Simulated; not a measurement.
# ThBa2Cu2S5, r2SCAN: a self-consistent calculation at fixed positions

Program: an electronic-structure code (development build), plane waves with its own PAW datasets. The cell is strained, with displaced atoms. It was generated, and needn't be a real material.

## Input

Lengths are in Å, energies in eV and positions fractional. Keys for the starting density, mixing and convergence are left out.

```yaml
crystal:
  lattice:
    - [-0.068618, 4.260151, 0.062148]
    - [6.64472, -2.243122, -0.086842]
    - [-2.59328, 2.047946, -8.213036]
  atoms:
    - { symbol: Th, position: [0.002116, 0.969283, 0.991427] }
    - { symbol: Ba, position: [0.157055, 0.624062, 0.313465] }
    - { symbol: Ba, position: [0.760716, 0.369742, 0.702353] }
    - { symbol: Cu, position: [0.53943, 0.807412, 0.7115] }
    - { symbol: Cu, position: [0.481778, 0.166217, 0.292783] }
    - { symbol: S, position: [0.178056, 0.984856, 0.682366] }
    - { symbol: S, position: [0.850177, 0.054419, 0.336296] }
    - { symbol: S, position: [0.368557, 0.730181, 0.943917] }
    - { symbol: S, position: [0.653182, 0.333461, 0.083698] }
    - { symbol: S, position: [0.518372, 0.516416, 0.488537] }
kpoints:
  mp_grid: { grid: [5, 3, 2], shift: [0.0, 0.0, 0.0] }
magnetization:
  spin_polarized: false
scf:
  occupations: { method: gaussian, width: 0.206 }
  lower_state_search: "off"
hamiltonian:
  pseudopotentials: { kind: paw }
  xc: r2scan
basis:
  ecutwfc: 500
```

## Result

- Free energy: -42981.2204 eV per cell, -4298.1220 eV per atom (its zero depends on the PAW datasets)
- Energy extrapolated to zero smearing: -42981.2204 eV per cell
- Valence electrons: 100
- k-points at the start of the run: 16
- Spin: not polarised

Electrons near each atom are the smooth valence density's integral over a sphere (radii in Å: Th 1.40, Ba 1.40, Cu 1.40, S 1.32). The spheres may overlap, only waves up to 11 Å⁻¹ are summed, and the values aren't ionic charges.

| Atom | Electrons |
|---|---|
| Th 1 | 8.61 |
| Ba 2 | 7.42 |
| Ba 3 | 7.38 |
| Cu 4 | 18.78 |
| Cu 5 | 18.77 |
| S 6 | 5.43 |
| S 7 | 5.48 |
| S 8 | 5.65 |
| S 9 | 5.36 |
| S 10 | 5.56 |

Long-wave Fourier components of the smooth valence density, as the integral over the cell of the density times exp(-iG·r), in electrons:

| h k l | d, Å | Re | Im |
|---|---|---|---|
| 0 0 1 | 8.263 | -5.69 | -0.10 |
| 0 1 0 | 6.326 | 15.1 | 2.66 |
| 0 1 -1 | 5.915 | 32.5 | 2.37 |
| 0 1 1 | 4.441 | -22.1 | 1.53 |
| 0 0 2 | 4.131 | -25.9 | 2.54 |
| 0 1 -2 | 4.034 | -15.4 | -0.41 |
| 1 -1 1 | 4.027 | -19.6 | 4.37 |
| 1 0 0 | 3.984 | -27.3 | 3.35 |
| 1 -1 0 | 3.907 | -9.26 | -2.64 |
| 1 0 1 | 3.774 | 4.26 | -2.44 |
| 1 0 -1 | 3.429 | 14.9 | 0.46 |
| 1 -1 2 | 3.388 | 19.8 | -2.58 |
| 0 2 -1 | 3.288 | 29.9 | 10.0 |
| 1 -1 -1 | 3.184 | 23.3 | -5.89 |

This state isn't known to be the ground state.
